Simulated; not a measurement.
# BaDy2CoSn5, PBE +U: a self-consistent calculation at fixed positions

Program: an electronic-structure code (development build), plane waves with its own PAW datasets. The cell is a known structure type with other elements put in, at an estimated volume. It was generated, and needn't be a real material.

## Input

Lengths are in Å, energies in eV and positions fractional. Keys for the starting density, mixing and convergence are left out.

```yaml
crystal:
  lattice:
    - [0.0, 6.855057, 0.0]
    - [4.439589, 0.0, 0.0]
    - [2.219795, 3.427529, -6.806582]
  atoms:
    - { symbol: Ba, position: [0.0, 0.0, 0.0] }
    - { symbol: Dy, position: [0.7036, 0.2036, 0.5928] }
    - { symbol: Dy, position: [0.2964, 0.7964, 0.4072] }
    - { symbol: Co, position: [0.5, 0.5, 0.0] }
    - { symbol: Sn, position: [0.5, 0.0, 0.0] }
    - { symbol: Sn, position: [0.109, 0.351, 0.298] }
    - { symbol: Sn, position: [0.593, 0.351, 0.298] }
    - { symbol: Sn, position: [0.891, 0.649, 0.702] }
    - { symbol: Sn, position: [0.407, 0.649, 0.702] }
kpoints:
  mp_grid: { grid: [3, 4, 3], shift: [0.0, 0.5, 0.5] }
magnetization:
  spin_polarized: false
scf:
  occupations: { method: fermi_dirac, width: 0.0448 }
hamiltonian:
  pseudopotentials: { kind: paw }
  xc: pbe
  hubbard:
    projectors: all-electron-ortho-atomic
    sites:
      - { species: Co, l: d, u: 2.36, j: 0.69 }
      - { species: Dy, l: f, u: 6.65, j: 0.49 }
basis:
  ecutwfc: 420
```

## Result

- Free energy: -62394.0022 eV per cell, -6932.6669 eV per atom (its zero depends on the PAW datasets)
- Energy extrapolated to zero smearing: -62393.9898 eV per cell
- Valence electrons: 137
- k-points at the start of the run: 12
- Spin: not polarised

Electrons near each atom are the smooth valence density's integral over a sphere (radii in Å: Ba 1.40, Dy 1.40, Co 1.39, Sn 1.40). The spheres may overlap, only waves up to 11 Å⁻¹ are summed, and the values aren't ionic charges.

| Atom | Electrons |
|---|---|
| Ba 1 | 7.44 |
| Dy 2 | 18.42 |
| Dy 3 | 18.42 |
| Co 4 | 17.35 |
| Sn 5 | 12.77 |
| Sn 6 | 12.46 |
| Sn 7 | 12.46 |
| Sn 8 | 12.46 |
| Sn 9 | 12.46 |

Eigenvalues of the Hubbard occupation matrices (for one spin):

- Dy 2 4f: 0.00 0.00 0.95 0.97 0.99 0.99 0.99
- Dy 3 4f: 0.00 0.00 0.95 0.97 0.99 0.99 0.99
- Co 4 3d: 0.76 0.77 0.83 0.86 0.89

Long-wave Fourier components of the smooth valence density, as its integral over the cell times exp(-iG·r), in electrons:

| h k l | d, Å | Re | Im |
|---|---|---|---|
| 0 0 1 | 6.807 | -8.62 | 0.00 |
| 1 0 0 | 6.123 | -31.9 | 0.00 |
| 1 0 1 | 6.123 | -31.9 | 0.00 |
| 0 1 1 | 4.221 | -14.3 | 0.00 |
| 0 1 0 | 4.221 | -14.3 | 0.00 |
| 1 0 2 | 3.784 | 5.41 | 0.00 |
| 1 0 -1 | 3.784 | 5.41 | 0.00 |
| 1 1 1 | 3.726 | -18.1 | 0.00 |
| 1 -1 0 | 3.726 | -18.1 | 0.00 |
| 2 0 1 | 3.428 | 18.4 | 0.00 |
| 0 0 2 | 3.403 | 7.87 | 0.00 |
| 1 1 0 | 3.269 | 30.5 | 0.00 |
| 1 1 2 | 3.269 | 30.5 | 0.00 |
| 1 -1 -1 | 3.269 | 30.5 | 0.00 |

This state isn't known to be the ground state.
